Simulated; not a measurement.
# Ca2Ti2N4, r2SCAN: a self-consistent calculation at fixed positions

Program: an electronic-structure code (development build), plane waves with its own PAW datasets. The cell matches entry 4002732 of the Crystallography Open Database, at 0.988 times its volume per atom.

## Input

Lengths are in Å, energies in eV and positions fractional. Keys for the starting density, mixing and convergence are left out.

```yaml
crystal:
  lattice:
    - [3.92100519, 0.0, 0.0]
    - [0.0, 3.59887815, 0.0]
    - [0.0, 0.0, 7.51241287]
  atoms:
    - { symbol: Ca, position: [0.25, 0.75, 0.849] }
    - { symbol: Ca, position: [0.75, 0.25, 0.151] }
    - { symbol: Ti, position: [0.25, 0.75, 0.414] }
    - { symbol: Ti, position: [0.75, 0.25, 0.586] }
    - { symbol: "N", position: [0.25, 0.25, 0.5255] }
    - { symbol: "N", position: [0.75, 0.75, 0.4745] }
    - { symbol: "N", position: [0.25, 0.75, 0.1632] }
    - { symbol: "N", position: [0.75, 0.25, 0.8368] }
kpoints:
  mp_grid: { grid: [5, 5, 3], shift: [0.5, 0.5, 0.5] }
magnetization:
  spin_polarized: false
scf:
  occupations: { method: gaussian, width: 0.132 }
  lower_state_search: "off"
hamiltonian:
  pseudopotentials: { kind: paw }
  xc: r2scan
basis:
  ecutwfc: 500
```

## Result

- Free energy: -10204.3873 eV per cell, -1275.5484 eV per atom (its zero depends on the PAW datasets)
- Energy extrapolated to zero smearing: -10204.3873 eV per cell
- Valence electrons: 64
- k-points at the start of the run: 18
- Spin: not polarised

Electrons near each atom are the smooth valence density's integral over a sphere (radii in Å: Ca 1.40, Ti 1.40, N 1.02). The spheres may overlap, only waves up to 11 Å⁻¹ are summed, and the values aren't ionic charges.

| Atom | Electrons |
|---|---|
| Ca 1 | 8.50 |
| Ca 2 | 8.50 |
| Ti 3 | 12.04 |
| Ti 4 | 12.04 |
| N 5 | 5.10 |
| N 6 | 5.10 |
| N 7 | 4.85 |
| N 8 | 4.85 |

Long-wave Fourier components of the smooth valence density, as its integral over the cell times exp(-iG·r), in electrons:

| h k l | d, Å | Re | Im |
|---|---|---|---|
| 0 0 1 | 7.512 | -12.7 | 0.00 |
| 0 0 2 | 3.756 | 7.54 | 0.00 |
| 1 0 1 | 3.476 | -3.61 | 0.00 |
| 1 0 -1 | 3.476 | 3.61 | 0.00 |
| 0 1 1 | 3.246 | 5.87 | 0.00 |
| 0 1 -1 | 3.246 | -5.87 | 0.00 |
| 1 0 2 | 2.712 | 13.8 | 0.00 |
| 1 0 -2 | 2.712 | -13.8 | 0.00 |
| 1 1 0 | 2.651 | 23.1 | 0.00 |
| 1 -1 0 | 2.651 | -23.1 | 0.00 |
| 0 1 2 | 2.599 | -17.3 | 0.00 |
| 0 1 -2 | 2.599 | 17.3 | 0.00 |
| 0 0 3 | 2.504 | -19.8 | 0.00 |
| 1 1 1 | 2.500 | 3.83 | 0.00 |

This state isn't known to be the ground state.
